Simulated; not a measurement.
# H3RuZr, r2SCAN: a self-consistent calculation at fixed positions

Program: an electronic-structure code (development build), plane waves with its own PAW datasets. The cell is a known structure type with other elements put in, at an estimated volume. It was generated, and needn't be a real material.

## Input

Lengths are in Å, energies in eV and positions fractional. Keys for the starting density, mixing and convergence are left out.

```yaml
crystal:
  lattice:
    - [3.604254, 0.0, 0.0]
    - [0.0, 3.604254, 0.0]
    - [0.0, 0.0, 3.604254]
  atoms:
    - { symbol: H, position: [0.0, 0.5, 0.5] }
    - { symbol: H, position: [0.5, 0.0, 0.5] }
    - { symbol: H, position: [0.5, 0.5, 0.0] }
    - { symbol: Ru, position: [0.0, 0.0, 0.0] }
    - { symbol: Zr, position: [0.5, 0.5, 0.5] }
kpoints:
  mp_grid: { grid: [5, 5, 5], shift: [0.5, 0.5, 0.5] }
magnetization:
  spin_polarized: false
scf:
  occupations: { method: cold, width: 0.0165 }
  lower_state_search: "off"
hamiltonian:
  pseudopotentials: { kind: paw }
  xc: r2scan
basis:
  ecutwfc: 500
```

## Result

- Free energy: -10131.4332 eV per cell, -2026.2866 eV per atom (its zero depends on the PAW datasets)
- Energy extrapolated to zero smearing: -10131.4332 eV per cell
- Valence electrons: 31
- k-points at the start of the run: 10
- Spin: not polarised

Electrons near each atom are the smooth valence density's integral over a sphere (radii in Å: H 0.66, Ru 1.40, Zr 1.40). The spheres may overlap, only waves up to 11 Å⁻¹ are summed, and the values aren't ionic charges.

| Atom | Electrons |
|---|---|
| H 1 | 0.76 |
| H 2 | 0.76 |
| H 3 | 0.76 |
| Ru 4 | 14.79 |
| Zr 5 | 10.46 |

Long-wave Fourier components of the smooth valence density, as its integral over the cell times exp(-iG·r), in electrons:

| h k l | d, Å | Re | Im |
|---|---|---|---|
| 0 0 1 | 3.604 | 3.23 | 0.00 |
| 0 1 0 | 3.604 | 3.23 | 0.00 |
| 1 0 0 | 3.604 | 3.23 | 0.00 |
| 0 1 1 | 2.549 | 12.3 | 0.00 |
| 0 1 -1 | 2.549 | 12.3 | 0.00 |
| 1 0 1 | 2.549 | 12.3 | 0.00 |
| 1 0 -1 | 2.549 | 12.3 | 0.00 |
| 1 1 0 | 2.549 | 12.3 | 0.00 |
| 1 -1 0 | 2.549 | 12.3 | 0.00 |
| 1 1 1 | 2.081 | 4.32 | 0.00 |
| 1 1 -1 | 2.081 | 4.32 | 0.00 |
| 1 -1 1 | 2.081 | 4.32 | 0.00 |
| 1 -1 -1 | 2.081 | 4.32 | 0.00 |
| 0 0 2 | 1.802 | 8.64 | 0.00 |

This state isn't known to be the ground state.
